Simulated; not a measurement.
# NNd, PBE: a self-consistent calculation at fixed positions

Program: an electronic-structure code (development build), plane waves with its own PAW datasets. The cell matches entry 1538268 of the Crystallography Open Database, at 1.069 times its volume per atom.

## Input

Lengths are in Å, energies in eV and positions fractional. Keys for the starting density, mixing and convergence are left out.

```yaml
crystal:
  lattice:
    - [0.0, 2.606927, 2.606927]
    - [2.606927, 0.0, 2.606927]
    - [2.606927, 2.606927, 0.0]
  atoms:
    - { symbol: "N", position: [0.0, 0.0, 0.0] }
    - { symbol: Nd, position: [0.5, 0.5, 0.5] }
kpoints:
  mp_grid: { grid: [6, 6, 6], shift: [0.0, 0.0, 0.0] }
magnetization:
  spin_polarized: false
scf:
  occupations: { method: fermi_dirac }
  lower_state_search: "off"
hamiltonian:
  pseudopotentials: { kind: paw }
  xc: pbe
basis:
  ecutwfc: 420
```

## Result

- Free energy: -7716.1987 eV per cell, -3858.0993 eV per atom (its zero depends on the PAW datasets)
- Energy extrapolated to zero smearing: -7715.9320 eV per cell
- Valence electrons: 19
- k-points at the start of the run: 16
- Spin: not polarised

Electrons near each atom are the smooth valence density's integral over a sphere (radii in Å: N 1.02, Nd 1.40). The spheres may overlap, only waves up to 11 Å⁻¹ are summed, and the values aren't ionic charges.

| Atom | Electrons |
|---|---|
| N 1 | 4.68 |
| Nd 2 | 11.51 |

Long-wave Fourier components of the smooth valence density, as its integral over the cell times exp(-iG·r), in electrons:

| h k l | d, Å | Re | Im |
|---|---|---|---|
| 0 0 1 | 3.010 | -3.07 | 0.00 |
| 0 1 0 | 3.010 | -3.07 | 0.00 |
| 1 0 0 | 3.010 | -3.07 | 0.00 |
| 1 1 1 | 3.010 | -3.07 | 0.00 |
| 0 1 1 | 2.607 | 8.38 | 0.00 |
| 1 0 1 | 2.607 | 8.38 | 0.00 |
| 1 1 0 | 2.607 | 8.38 | 0.00 |
| 0 1 -1 | 1.843 | 4.14 | 0.00 |
| 1 0 -1 | 1.843 | 4.14 | 0.00 |
| 1 1 2 | 1.843 | 4.14 | 0.00 |
| 1 2 1 | 1.843 | 4.14 | 0.00 |
| 1 -1 0 | 1.843 | 4.14 | 0.00 |
| 2 1 1 | 1.843 | 4.14 | 0.00 |
| 0 1 2 | 1.572 | -0.21 | 0.00 |

This state isn't known to be the ground state.
